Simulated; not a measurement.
# BiRbF6, PBEsol: a self-consistent calculation at fixed positions

Program: an electronic-structure code (development build), plane waves with its own PAW datasets. The cell is strained, with displaced atoms. It was generated, and needn't be a real material.

## Input

Lengths are in Å, energies in eV and positions fractional. Keys for the starting density, mixing and convergence are left out.

```yaml
crystal:
  lattice:
    - [3.741538, 2.18219, 2.58891]
    - [-3.723957, 2.172261, 2.571536]
    - [0.000192, -4.328026, 2.557844]
  atoms:
    - { symbol: Bi, position: [0.034132, 0.994809, 0.007325] }
    - { symbol: Rb, position: [0.524593, 0.53139, 0.530656] }
    - { symbol: F, position: [0.738121, 0.76567, 0.120449] }
    - { symbol: F, position: [0.117399, 0.681092, 0.7894] }
    - { symbol: F, position: [0.77715, 0.121766, 0.692972] }
    - { symbol: F, position: [0.24732, 0.220902, 0.87544] }
    - { symbol: F, position: [0.898403, 0.263341, 0.188589] }
    - { symbol: F, position: [0.168979, 0.872023, 0.281599] }
kpoints:
  mp_grid: { grid: [4, 4, 4], shift: [0.5, 0.5, 0.5] }
magnetization:
  spin_polarized: false
scf:
  occupations: { method: fermi_dirac }
  lower_state_search: "off"
hamiltonian:
  pseudopotentials: { kind: paw }
  xc: pbesol
basis:
  ecutwfc: 420
```

## Result

- Free energy: -20257.3950 eV per cell, -2532.1744 eV per atom (its zero depends on the PAW datasets)
- Energy extrapolated to zero smearing: -20257.3950 eV per cell
- Valence electrons: 66
- k-points at the start of the run: 32
- Spin: not polarised

Electrons near each atom are the smooth valence density's integral over a sphere (radii in Å: Bi 1.40, Rb 1.40, F 0.96). The spheres may overlap, only waves up to 11 Å⁻¹ are summed, and the values aren't ionic charges.

| Atom | Electrons |
|---|---|
| Bi 1 | 15.25 |
| Rb 2 | 7.46 |
| F 3 | 6.74 |
| F 4 | 6.75 |
| F 5 | 6.68 |
| F 6 | 6.91 |
| F 7 | 6.86 |
| F 8 | 6.98 |

Long-wave Fourier components of the smooth valence density, as its integral over the cell times exp(-iG·r), in electrons:

| h k l | d, Å | Re | Im |
|---|---|---|---|
| 1 0 0 | 4.982 | 18.4 | -0.93 |
| 0 0 1 | 4.957 | 14.5 | 0.93 |
| 0 1 0 | 4.956 | 12.4 | 1.34 |
| 1 0 -1 | 3.754 | 11.3 | -0.23 |
| 0 1 -1 | 3.746 | 6.96 | 2.19 |
| 1 -1 0 | 3.733 | 11.5 | -0.50 |
| 1 1 0 | 3.329 | 16.4 | -1.60 |
| 1 0 1 | 3.315 | 19.0 | -5.95 |
| 0 1 1 | 3.305 | 16.3 | -3.53 |
| 1 1 -1 | 3.005 | 7.59 | -0.27 |
| 1 -1 1 | 2.983 | 7.61 | -3.89 |
| 1 -1 -1 | 2.981 | 12.2 | 0.74 |
| 1 1 1 | 2.573 | -16.3 | -3.57 |
| 2 0 0 | 2.491 | -6.17 | -7.18 |

This state isn't known to be the ground state.
